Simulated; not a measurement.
# F8Au2Na2, r2SCAN: a self-consistent calculation at fixed positions

Program: an electronic-structure code (development build), plane waves with its own PAW datasets. The cell is a crystal's, with a point defect. It was generated, and needn't be a real material.

## Input

Lengths are in Å, energies in eV and positions fractional. Keys for the starting density, mixing and convergence are left out.

```yaml
crystal:
  lattice:
    - [0.005845, 5.629191, -0.005853]
    - [5.622818, 0.005845, -8.3e-05]
    - [2.814409, 2.822961, -5.222649]
  atoms:
    - { symbol: F, position: [0.811027, 0.306316, 0.730268] }
    - { symbol: F, position: [0.322072, 0.458431, 0.720968] }
    - { symbol: F, position: [0.463052, 0.957303, 0.728831] }
    - { symbol: F, position: [0.960093, 0.81481, 0.726941] }
    - { symbol: F, position: [0.694127, 0.549291, 0.270427] }
    - { symbol: Au, position: [0.198385, 0.68701, 0.269232] }
    - { symbol: F, position: [0.041364, 0.186996, 0.271213] }
    - { symbol: F, position: [0.546093, 0.039744, 0.268854] }
    - { symbol: Na, position: [0.259188, 0.256681, 0.48705] }
    - { symbol: Na, position: [0.75312, 0.759602, 0.504004] }
    - { symbol: F, position: [0.505408, 0.000906, 0.007449] }
    - { symbol: Au, position: [0.992652, 0.498948, 0.003671] }
kpoints:
  mp_grid: { grid: [4, 4, 4], shift: [0.5, 0.5, 0.0] }
magnetization:
  spin_polarized: false
scf:
  occupations: { method: gaussian, width: 0.0113 }
  lower_state_search: "off"
hamiltonian:
  pseudopotentials: { kind: paw }
  xc: r2scan
basis:
  ecutwfc: 500
```

## Result

- Free energy: -35772.9976 eV per cell, -2981.0831 eV per atom (its zero depends on the PAW datasets)
- Energy extrapolated to zero smearing: -35772.9970 eV per cell
- Valence electrons: 112
- k-points at the start of the run: 32
- Spin: not polarised

Electrons near each atom are the smooth valence density's integral over a sphere (radii in Å: F 0.96, Au 1.40, Na 1.40). The spheres may overlap, only waves up to 11 Å⁻¹ are summed, and the values aren't ionic charges.

| Atom | Electrons |
|---|---|
| F 1 | 6.58 |
| F 2 | 6.64 |
| F 3 | 6.54 |
| F 4 | 6.67 |
| F 5 | 6.69 |
| Au 6 | 17.69 |
| F 7 | 6.68 |
| F 8 | 6.54 |
| Na 9 | 8.52 |
| Na 10 | 8.47 |
| F 11 | 6.52 |
| Au 12 | 17.84 |

Long-wave Fourier components of the smooth valence density, as the integral over the cell of the density times exp(-iG·r), in electrons:

| h k l | d, Å | Re | Im |
|---|---|---|---|
| 0 0 1 | 5.220 | -1.83 | -10.3 |
| 1 0 1 | 4.959 | -0.55 | -1.08 |
| 0 1 1 | 4.950 | -0.52 | 2.64 |
| 1 0 0 | 4.950 | 11.1 | -7.22 |
| 0 1 0 | 4.950 | -12.0 | 8.47 |
| 1 1 1 | 3.982 | -10.7 | -6.84 |
| 1 -1 0 | 3.974 | -22.5 | 1.28 |
| 1 1 2 | 3.168 | -35.0 | -1.93 |
| 1 -1 1 | 3.164 | -28.5 | 6.03 |
| 1 1 0 | 3.164 | -24.3 | 5.25 |
| 1 -1 -1 | 3.160 | -30.4 | -7.69 |
| 1 0 2 | 2.963 | 6.76 | 6.62 |
| 0 1 2 | 2.959 | -4.08 | -6.00 |
| 0 1 -1 | 2.959 | -11.2 | -3.41 |

This state isn't known to be the ground state.
